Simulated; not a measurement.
# Sb2Te2I2, PBEsol: a self-consistent calculation at fixed positions

Program: an electronic-structure code (development build), plane waves with its own PAW datasets. The cell is strained, with displaced atoms. It was generated, and needn't be a real material.

## Input

Lengths are in Å, energies in eV and positions fractional. Keys for the starting density, mixing and convergence are left out.

```yaml
crystal:
  lattice:
    - [7.719658, 0.130594, 0.201965]
    - [0.625005, 6.115469, 3.994475]
    - [-1.114085, -1.10332, 4.017177]
  atoms:
    - { symbol: Sb, position: [0.76522, 0.509861, 0.651774] }
    - { symbol: Sb, position: [0.222501, 0.435067, 0.488688] }
    - { symbol: Te, position: [0.071284, 0.285841, 0.84492] }
    - { symbol: Te, position: [0.886613, 0.794757, 0.105436] }
    - { symbol: I, position: [0.624041, 0.172466, 0.294754] }
    - { symbol: I, position: [0.399371, 0.789061, 0.688768] }
kpoints:
  mp_grid: { grid: [3, 3, 5], shift: [0.5, 0.5, 0.5] }
magnetization:
  spin_polarized: false
scf:
  occupations: { method: fermi_dirac }
  lower_state_search: "off"
hamiltonian:
  pseudopotentials: { kind: paw }
  xc: pbesol
basis:
  ecutwfc: 420
```

## Result

- Free energy: -41481.4796 eV per cell, -6913.5799 eV per atom (its zero depends on the PAW datasets)
- Energy extrapolated to zero smearing: -41481.4699 eV per cell
- Valence electrons: 96
- k-points at the start of the run: 23
- Spin: not polarised

Electrons near each atom are the smooth valence density's integral over a sphere (radii in Å: Sb 1.40, Te 1.40, I 1.40). The spheres may overlap, only waves up to 11 Å⁻¹ are summed, and the values aren't ionic charges.

| Atom | Electrons |
|---|---|
| Sb 1 | 12.96 |
| Sb 2 | 13.22 |
| Te 3 | 14.51 |
| Te 4 | 13.89 |
| I 5 | 14.99 |
| I 6 | 15.00 |

Long-wave Fourier components of the smooth valence density, as its integral over the cell times exp(-iG·r), in electrons:

| h k l | d, Å | Re | Im |
|---|---|---|---|
| 1 0 0 | 7.363 | 3.97 | 5.00 |
| 0 1 0 | 6.925 | -13.7 | -3.21 |
| 1 1 0 | 5.607 | -13.1 | 0.28 |
| 1 -1 0 | 4.623 | -7.65 | 9.54 |
| 0 1 1 | 4.035 | 7.87 | -10.1 |
| 1 0 -1 | 4.006 | 1.98 | 4.65 |
| 0 0 1 | 3.982 | -9.43 | 9.90 |
| 1 -1 -1 | 3.830 | 27.5 | -2.98 |
| 2 0 0 | 3.682 | -7.44 | 0.15 |
| 2 1 0 | 3.543 | -22.4 | 4.59 |
| 0 2 0 | 3.462 | -18.3 | 12.0 |
| 1 2 0 | 3.393 | 15.7 | 14.3 |
| 1 1 1 | 3.304 | 36.6 | -1.55 |
| 1 1 -1 | 3.192 | -42.0 | 3.76 |

This state isn't known to be the ground state.
